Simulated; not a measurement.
# Bi2Ag2K4, a composed functional: a self-consistent calculation at fixed positions

Program: an electronic-structure code (development build), plane waves with its own PAW datasets. The cell is strained, with displaced atoms. It was generated, and needn't be a real material.

## Input

Lengths are in Å, energies in eV and positions fractional. Keys for the starting density, mixing and convergence are left out.

```yaml
crystal:
  lattice:
    - [5.260663, 4.008112, 0.14661]
    - [5.257574, -4.00422, 0.129684]
    - [-0.165619, -0.012785, -6.318622]
  atoms:
    - { symbol: Bi, position: [0.227603, 0.80202, 0.763752] }
    - { symbol: Bi, position: [0.761171, 0.251383, 0.259176] }
    - { symbol: Ag, position: [0.491802, 0.47911, 0.020122] }
    - { symbol: Ag, position: [0.511581, 0.48523, 0.508277] }
    - { symbol: K, position: [0.659587, 0.972434, 0.730616] }
    - { symbol: K, position: [0.310621, 0.037203, 0.203776] }
    - { symbol: K, position: [0.933846, 0.696328, 0.277507] }
    - { symbol: K, position: [0.0291, 0.321855, 0.798081] }
kpoints:
  mp_grid: { grid: [3, 3, 3], shift: [0.5, 0.0, 0.5] }
magnetization:
  spin_polarized: false
scf:
  occupations: { method: fermi_dirac, width: 0.0787 }
  lower_state_search: "off"
hamiltonian:
  pseudopotentials: { kind: paw }
  xc: { exchange: { pbe: 0.42, rpw86: 0.58 }, correlation: lda }
basis:
  ecutwfc: 420
```

## Result

- Free energy: -46706.9777 eV per cell, -5838.3722 eV per atom (its zero depends on the PAW datasets)
- Energy extrapolated to zero smearing: -46706.9776 eV per cell
- Valence electrons: 104
- k-points at the start of the run: 14
- Spin: not polarised

Electrons near each atom are the smooth valence density's integral over a sphere (radii in Å: Bi 1.40, Ag 1.40, K 1.40). The spheres may overlap, only waves up to 11 Å⁻¹ are summed, and the values aren't ionic charges.

| Atom | Electrons |
|---|---|
| Bi 1 | 13.02 |
| Bi 2 | 13.17 |
| Ag 3 | 18.17 |
| Ag 4 | 18.15 |
| K 5 | 7.86 |
| K 6 | 7.88 |
| K 7 | 7.86 |
| K 8 | 7.86 |

Long-wave Fourier components of the smooth valence density, as the integral over the cell of the density times exp(-iG·r), in electrons:

| h k l | d, Å | Re | Im |
|---|---|---|---|
| 1 0 0 | 6.373 | -24.2 | 1.45 |
| 0 1 0 | 6.370 | -21.1 | -4.61 |
| 0 0 1 | 6.312 | 2.45 | -1.22 |
| 1 1 0 | 5.254 | 38.8 | -0.93 |
| 1 0 -1 | 4.566 | -13.7 | -7.85 |
| 0 1 -1 | 4.549 | 13.8 | -7.02 |
| 0 1 1 | 4.421 | -11.5 | 2.03 |
| 1 0 1 | 4.408 | 14.9 | -5.75 |
| 1 1 -1 | 4.146 | -2.24 | -0.74 |
| 1 -1 0 | 4.006 | 5.52 | -8.36 |
| 1 1 1 | 3.938 | 0.30 | -3.29 |
| 1 -1 -1 | 3.389 | 15.7 | 4.39 |
| 1 -1 1 | 3.376 | -16.9 | -2.12 |
| 2 1 0 | 3.210 | -38.3 | -4.64 |

This state isn't known to be the ground state.
